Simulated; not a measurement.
# Zr2Al4C5, r2SCAN: a self-consistent calculation at fixed positions

Program: an electronic-structure code (development build), plane waves with its own PAW datasets. The cell is strained, with displaced atoms. It was generated, and needn't be a real material.

## Input

Lengths are in Å, energies in eV and positions fractional. Keys for the starting density, mixing and convergence are left out.

```yaml
crystal:
  lattice:
    - [3.404259, 0.05519, -0.059756]
    - [-1.654334, 2.928769, 0.013545]
    - [-1.931746, 0.880362, 12.983086]
  atoms:
    - { symbol: Zr, position: [0.594979, 0.362699, 0.883788] }
    - { symbol: Al, position: [0.124438, 0.819569, 0.53082] }
    - { symbol: Al, position: [0.33496, 0.630901, 0.055226] }
    - { symbol: C, position: [0.020324, 0.98537, 0.000571] }
    - { symbol: C, position: [0.254724, 0.733943, 0.798355] }
    - { symbol: Al, position: [0.023454, 0.913435, 0.199973] }
    - { symbol: Zr, position: [0.869834, 0.101859, 0.693816] }
    - { symbol: C, position: [0.520867, 0.464265, 0.589528] }
    - { symbol: C, position: [0.374337, 0.578348, 0.190234] }
    - { symbol: Al, position: [0.433686, 0.542, 0.345183] }
    - { symbol: C, position: [0.093748, 0.85192, 0.377409] }
kpoints:
  mp_grid: { grid: [6, 6, 2], shift: [0.0, 0.5, 0.0] }
magnetization:
  spin_polarized: false
scf:
  occupations: { method: fermi_dirac }
  lower_state_search: "off"
hamiltonian:
  pseudopotentials: { kind: paw }
  xc: r2scan
basis:
  ecutwfc: 500
```

## Result

- Free energy: -11813.9745 eV per cell, -1073.9977 eV per atom (its zero depends on the PAW datasets)
- Energy extrapolated to zero smearing: -11813.9380 eV per cell
- Valence electrons: 56
- k-points at the start of the run: 36
- Spin: not polarised

Electrons near each atom are the smooth valence density's integral over a sphere (radii in Å: Zr 1.40, Al 1.40, C 1.06). The spheres may overlap, only waves up to 11 Å⁻¹ are summed, and the values aren't ionic charges.

| Atom | Electrons |
|---|---|
| Zr 1 | 10.30 |
| Al 2 | 2.72 |
| Al 3 | 3.30 |
| C 4 | 3.90 |
| C 5 | 3.95 |
| Al 6 | 2.96 |
| Zr 7 | 10.25 |
| C 8 | 3.90 |
| C 9 | 4.31 |
| Al 10 | 2.96 |
| C 11 | 4.00 |

Long-wave Fourier components of the smooth valence density, as the integral over the cell of the density times exp(-iG·r), in electrons:

| h k l | d, Å | Re | Im |
|---|---|---|---|
| 0 0 1 | 12.952 | 4.16 | 12.5 |
| 0 0 2 | 6.476 | -5.82 | 2.03 |
| 0 0 3 | 4.317 | 2.48 | 2.84 |
| 0 0 4 | 3.238 | -5.69 | 5.24 |
| 1 0 0 | 2.972 | -0.54 | 0.79 |
| 1 0 -1 | 2.971 | 4.23 | 0.50 |
| 0 1 0 | 2.949 | -0.27 | -1.36 |
| 0 1 1 | 2.917 | 4.95 | -0.18 |
| 1 -1 -1 | 2.905 | 0.77 | -1.26 |
| 1 -1 0 | 2.865 | 4.64 | -1.07 |
| 0 1 -1 | 2.836 | -8.63 | -3.11 |
| 1 0 1 | 2.828 | -9.21 | -0.60 |
| 1 0 -2 | 2.826 | -1.74 | 2.12 |
| 1 -1 -2 | 2.806 | -8.08 | -4.35 |

This state isn't known to be the ground state.
